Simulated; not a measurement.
# Gd2Cr10, BLYP: a self-consistent calculation at fixed positions

Program: an electronic-structure code (development build), plane waves with its own PAW datasets. The cell is a known structure type with other elements put in, at an estimated volume. It was generated, and needn't be a real material.

## Input

Lengths are in Å, energies in eV and positions fractional. Keys for the starting density, mixing and convergence are left out.

```yaml
crystal:
  lattice:
    - [2.58924823, 4.48470457, 4.05486895]
    - [-2.58924823, 4.48470457, 0.0]
    - [2.58924823, 4.48470457, -4.05486895]
  atoms:
    - { symbol: Gd, position: [0.0, 0.0, 0.0], spin: 7.0 }
    - { symbol: Gd, position: [0.5, 0.0, 0.5], spin: -7.0 }
    - { symbol: Cr, position: [0.0, 0.5, 0.5], spin: 3.0 }
    - { symbol: Cr, position: [0.5, 0.5, 0.0], spin: -3.0 }
    - { symbol: Cr, position: [0.0, 0.0, 0.5], spin: 3.0 }
    - { symbol: Cr, position: [0.5, 0.0, 0.0], spin: -3.0 }
    - { symbol: Cr, position: [0.25, 0.5, 0.75], spin: 3.0 }
    - { symbol: Cr, position: [0.75, 0.5, 0.25], spin: -3.0 }
    - { symbol: Cr, position: [0.16665, 0.3334, 0.16665], spin: 3.0 }
    - { symbol: Cr, position: [0.66665, 0.3334, 0.66665], spin: -3.0 }
    - { symbol: Cr, position: [0.3333, 0.6667, 0.3333], spin: 3.0 }
    - { symbol: Cr, position: [0.8333, 0.6667, 0.8333], spin: -3.0 }
kpoints:
  mp_grid: { grid: [3, 4, 3], shift: [0.5, 0.0, 0.5] }
magnetization:
  spin_polarized: true
scf:
  occupations: { method: fermi_dirac, width: 0.131 }
  lower_state_search: "off"
hamiltonian:
  pseudopotentials: { kind: paw }
  xc: blyp
basis:
  ecutwfc: 420
```

## Result

- Free energy: -52549.8438 eV per cell, -4379.1536 eV per atom (its zero depends on the PAW datasets)
- Energy extrapolated to zero smearing: -52549.4345 eV per cell
- Valence electrons: 176
- k-points at the start of the run: 19
- Spin: collinear
- Total spin moment of the cell: about 0.0 μB

Electrons near each atom are the smooth valence density's integral over a sphere (radii in Å: Gd 1.40, Cr 1.40). The spheres may overlap, only waves up to 11 Å⁻¹ are summed, and the values aren't ionic charges. The spin moments are the program's own, from other spheres that don't overlap.

| Atom | Electrons | Spin moment, μB |
|---|---|---|
| Gd 1 | 15.83 | 6.97 |
| Gd 2 | 15.83 | -6.97 |
| Cr 3 | 13.65 | 0.00 |
| Cr 4 | 13.65 | 0.00 |
| Cr 5 | 13.65 | 0.00 |
| Cr 6 | 13.65 | 0.00 |
| Cr 7 | 13.65 | 0.00 |
| Cr 8 | 13.65 | 0.00 |
| Cr 9 | 13.66 | -0.03 |
| Cr 10 | 13.66 | 0.03 |
| Cr 11 | 13.66 | 0.04 |
| Cr 12 | 13.66 | -0.04 |

Long-wave Fourier components of the smooth valence density, as its integral over the cell times exp(-iG·r), in electrons:

| h k l | d, Å | Re | Im |
|---|---|---|---|
| 0 1 0 | 4.485 | -18.9 | 0.01 |
| 1 0 1 | 4.485 | -18.9 | -0.01 |
| 1 1 1 | 4.485 | -18.9 | 0.00 |
| 1 0 -1 | 4.055 | 3.74 | 0.00 |
| 0 0 2 | 3.008 | 20.9 | -0.01 |
| 1 1 -1 | 3.008 | 20.9 | 0.01 |
| 1 -1 -1 | 3.008 | 20.9 | -0.01 |
| 2 0 0 | 3.008 | 20.9 | -0.01 |
| 0 1 2 | 3.008 | 20.9 | 0.00 |
| 2 1 0 | 3.008 | 20.9 | 0.00 |
| 1 -1 1 | 2.589 | 34.9 | 0.02 |
| 2 1 2 | 2.589 | 34.9 | 0.01 |
| 1 2 1 | 2.589 | 34.9 | -0.01 |
| 0 2 0 | 2.242 | 44.9 | 0.01 |

This state isn't known to be the ground state.
